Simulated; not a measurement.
# Cu2Yb2Si2, a composed functional: a self-consistent calculation at fixed positions

Program: an electronic-structure code (development build), plane waves with its own PAW datasets. The cell is a crystal's, with a point defect. It was generated, and needn't be a real material.

## Input

Lengths are in Å, energies in eV and positions fractional. Keys for the starting density, mixing and convergence are left out.

```yaml
crystal:
  lattice:
    - [2.020298, 3.521421, -0.039726]
    - [-2.041118, 3.533442, -0.000714]
    - [-0.067537, -0.040421, 6.956879]
  atoms:
    - { symbol: Cu, position: [0.996605, 0.001381, 0.001144] }
    - { symbol: Yb, position: [0.00712, 0.999981, 0.504738] }
    - { symbol: Yb, position: [0.325352, 0.331, 0.25104] }
    - { symbol: Cu, position: [0.665381, 0.673425, 0.754929] }
    - { symbol: Si, position: [0.32274, 0.33775, 0.746387] }
    - { symbol: Si, position: [0.672465, 0.65041, 0.250645] }
kpoints:
  mp_grid: { grid: [5, 5, 3], shift: [0.0, 0.0, 0.0] }
magnetization:
  spin_polarized: false
scf:
  occupations: { method: fermi_dirac }
  lower_state_search: "off"
hamiltonian:
  pseudopotentials: { kind: paw }
  xc: { exchange: { pbe: 0.46, b88: 0.54 }, correlation: pbesol }
basis:
  ecutwfc: 420
```

## Result

- Free energy: -42201.6447 eV per cell, -7033.6075 eV per atom (its zero depends on the PAW datasets)
- Energy extrapolated to zero smearing: -42201.5650 eV per cell
- Valence electrons: 94
- k-points at the start of the run: 38
- Spin: not polarised

Electrons near each atom are the smooth valence density's integral over a sphere (radii in Å: Cu 1.40, Yb 1.40, Si 1.40). The spheres may overlap, only waves up to 11 Å⁻¹ are summed, and the values aren't ionic charges.

| Atom | Electrons |
|---|---|
| Cu 1 | 18.31 |
| Yb 2 | 22.29 |
| Yb 3 | 22.78 |
| Cu 4 | 18.77 |
| Si 5 | 3.41 |
| Si 6 | 3.93 |

Long-wave Fourier components of the smooth valence density, as the integral over the cell of the density times exp(-iG·r), in electrons:

| h k l | d, Å | Re | Im |
|---|---|---|---|
| 0 0 1 | 6.956 | -3.73 | -3.60 |
| 0 1 0 | 3.529 | 15.7 | -2.01 |
| 1 1 0 | 3.527 | 13.7 | 0.96 |
| 1 0 0 | 3.510 | 15.9 | -2.97 |
| 0 0 2 | 3.478 | -3.33 | -0.23 |
| 1 0 -1 | 3.163 | 23.4 | 1.03 |
| 0 1 1 | 3.161 | -28.0 | 2.26 |
| 1 1 -1 | 3.161 | -26.6 | -1.35 |
| 0 1 -1 | 3.133 | 23.7 | -1.41 |
| 1 1 1 | 3.131 | 22.3 | 2.19 |
| 1 0 1 | 3.106 | -27.5 | 2.15 |
| 1 0 -2 | 2.499 | 42.1 | 2.68 |
| 1 1 -2 | 2.491 | 42.6 | 0.28 |
| 0 1 2 | 2.491 | 40.8 | -0.68 |

This state isn't known to be the ground state.
